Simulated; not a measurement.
# Sb2Rb2Br2S4, a composed functional: a self-consistent calculation at fixed positions

Program: an electronic-structure code (development build), plane waves with its own PAW datasets. The cell is a known structure type with other elements put in, at an estimated volume. It was generated, and needn't be a real material.

## Input

Lengths are in Å, energies in eV and positions fractional. Keys for the starting density, mixing and convergence are left out.

```yaml
crystal:
  lattice:
    - [0.0, 4.183509, 0.0]
    - [6.884539, -2.091755, 0.0]
    - [0.199172, 0.0, -10.279652]
  atoms:
    - { symbol: Sb, position: [0.28673, 0.57346, 0.31185] }
    - { symbol: Sb, position: [0.71327, 0.42654, 0.68815] }
    - { symbol: Rb, position: [0.0, 0.0, 0.0] }
    - { symbol: Rb, position: [0.0, 0.0, 0.5] }
    - { symbol: Br, position: [0.36487, 0.72974, 0.92411] }
    - { symbol: Br, position: [0.63513, 0.27026, 0.07589] }
    - { symbol: S, position: [0.35424, 0.70848, 0.54971] }
    - { symbol: S, position: [0.64576, 0.29152, 0.45029] }
    - { symbol: S, position: [0.91539, 0.83078, 0.25877] }
    - { symbol: S, position: [0.08461, 0.16922, 0.74123] }
kpoints:
  mp_grid: { grid: [5, 3, 2], shift: [0.0, 0.5, 0.5] }
magnetization:
  spin_polarized: false
scf:
  occupations: { method: gaussian, width: 0.1012 }
  lower_state_search: "off"
hamiltonian:
  pseudopotentials: { kind: paw }
  xc: { exchange: { slater: 0.21, b88: 0.79 }, correlation: vwn5 }
basis:
  ecutwfc: 420
```

## Result

- Free energy: -28872.2064 eV per cell, -2887.2206 eV per atom (its zero depends on the PAW datasets)
- Energy extrapolated to zero smearing: -28872.1589 eV per cell
- Valence electrons: 86
- k-points at the start of the run: 15
- Spin: not polarised

Electrons near each atom are the smooth valence density's integral over a sphere (radii in Å: Sb 1.40, Rb 1.40, Br 1.40, S 1.32). The spheres may overlap, only waves up to 11 Å⁻¹ are summed, and the values aren't ionic charges.

| Atom | Electrons |
|---|---|
| Sb 1 | 12.75 |
| Sb 2 | 12.75 |
| Rb 3 | 7.63 |
| Rb 4 | 7.64 |
| Br 5 | 6.05 |
| Br 6 | 6.05 |
| S 7 | 5.20 |
| S 8 | 5.20 |
| S 9 | 5.17 |
| S 10 | 5.17 |

Long-wave Fourier components of the smooth valence density, as its integral over the cell times exp(-iG·r), in electrons:

| h k l | d, Å | Re | Im |
|---|---|---|---|
| 0 0 1 | 10.280 | -10.3 | 0.00 |
| 0 1 0 | 6.883 | -7.63 | 0.00 |
| 0 1 1 | 5.771 | 20.0 | 0.00 |
| 0 1 -1 | 5.669 | -1.36 | 0.00 |
| 0 0 2 | 5.140 | 0.89 | 0.00 |
| 0 1 2 | 4.157 | 8.89 | 0.00 |
| 0 1 -2 | 4.081 | 29.4 | 0.00 |
| 1 0 0 | 4.003 | 2.61 | 0.00 |
| 1 -1 0 | 4.003 | 2.61 | 0.00 |
| 1 0 1 | 3.737 | -9.43 | 0.00 |
| 1 -1 -1 | 3.737 | -9.43 | 0.00 |
| 1 0 -1 | 3.723 | 11.1 | 0.00 |
| 1 -1 1 | 3.723 | 11.1 | 0.00 |
| 0 2 0 | 3.442 | 5.52 | 0.00 |

This state isn't known to be the ground state.
